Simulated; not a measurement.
# Zn2Cr4S8, a composed functional: a self-consistent calculation at fixed positions

Program: an electronic-structure code (development build), plane waves with its own PAW datasets. The cell is disordered. It was generated, and needn't be a real material.

## Input

Lengths are in Å, energies in eV and positions fractional. Keys for the starting density, mixing and convergence are left out.

```yaml
crystal:
  lattice:
    - [6.723833, 0.068144, -0.494187]
    - [0.311012, 5.22693, -0.636354]
    - [2.341876, 0.560187, 7.501669]
  atoms:
    - { symbol: Zn, position: [0.111426, 0.807191, 0.125492] }
    - { symbol: Zn, position: [0.608422, 0.394584, 0.287565] }
    - { symbol: Cr, position: [0.743828, 0.191269, 0.932379] }
    - { symbol: Cr, position: [0.534449, 0.783423, 0.794656] }
    - { symbol: Cr, position: [0.266304, 0.364952, 0.839095] }
    - { symbol: Cr, position: [0.353033, 0.817852, 0.48182] }
    - { symbol: S, position: [0.262543, 0.350351, 0.188491] }
    - { symbol: S, position: [0.926846, 0.553176, 0.728999] }
    - { symbol: S, position: [0.787735, 0.677543, 0.039745] }
    - { symbol: S, position: [0.991409, 0.131897, 0.558529] }
    - { symbol: S, position: [0.987528, 0.587833, 0.415452] }
    - { symbol: S, position: [0.608668, 0.187135, 0.584853] }
    - { symbol: S, position: [0.11101, 0.912607, 0.805727] }
    - { symbol: S, position: [0.463981, 0.931548, 0.144106] }
kpoints:
  mp_grid: { grid: [3, 4, 3], shift: [0.0, 0.5, 0.5] }
magnetization:
  spin_polarized: false
scf:
  occupations: { method: fermi_dirac }
  lower_state_search: "off"
hamiltonian:
  pseudopotentials: { kind: paw }
  xc: { exchange: { rpbe: 0.12, pbe: 0.88 }, correlation: vwn5 }
basis:
  ecutwfc: 420
```

## Result

- Free energy: -27664.7717 eV per cell, -1976.0551 eV per atom (its zero depends on the PAW datasets)
- Energy extrapolated to zero smearing: -27664.3325 eV per cell
- Valence electrons: 128
- k-points at the start of the run: 18
- Spin: not polarised

Electrons near each atom are the smooth valence density's integral over a sphere (radii in Å: Zn 1.40, Cr 1.40, S 1.32). The spheres may overlap, only waves up to 11 Å⁻¹ are summed, and the values aren't ionic charges.

| Atom | Electrons |
|---|---|
| Zn 1 | 11.08 |
| Zn 2 | 11.01 |
| Cr 3 | 12.85 |
| Cr 4 | 12.83 |
| Cr 5 | 12.81 |
| Cr 6 | 12.78 |
| S 7 | 5.22 |
| S 8 | 5.31 |
| S 9 | 5.31 |
| S 10 | 5.17 |
| S 11 | 5.19 |
| S 12 | 5.16 |
| S 13 | 5.31 |
| S 14 | 5.30 |

Long-wave Fourier components of the smooth valence density, as its integral over the cell times exp(-iG·r), in electrons:

| h k l | d, Å | Re | Im |
|---|---|---|---|
| 0 0 1 | 7.664 | 12.1 | 10.2 |
| 1 0 0 | 6.541 | -11.6 | -5.89 |
| 1 0 1 | 5.660 | 2.60 | 5.28 |
| 0 1 0 | 5.253 | -0.71 | 6.75 |
| 1 0 -1 | 4.491 | 5.19 | 7.38 |
| 0 1 -1 | 4.429 | -2.31 | -10.3 |
| 1 1 0 | 4.280 | 12.2 | -1.63 |
| 0 1 1 | 4.243 | 3.04 | -0.35 |
| 1 -1 0 | 3.934 | -15.8 | -2.14 |
| 1 1 1 | 3.931 | 1.51 | 1.33 |
| 0 0 2 | 3.832 | -5.02 | 11.9 |
| 1 -1 1 | 3.775 | -17.2 | 4.87 |
| 1 0 2 | 3.699 | 4.42 | -8.04 |
| 1 1 -1 | 3.568 | -6.28 | 27.5 |

This state isn't known to be the ground state.
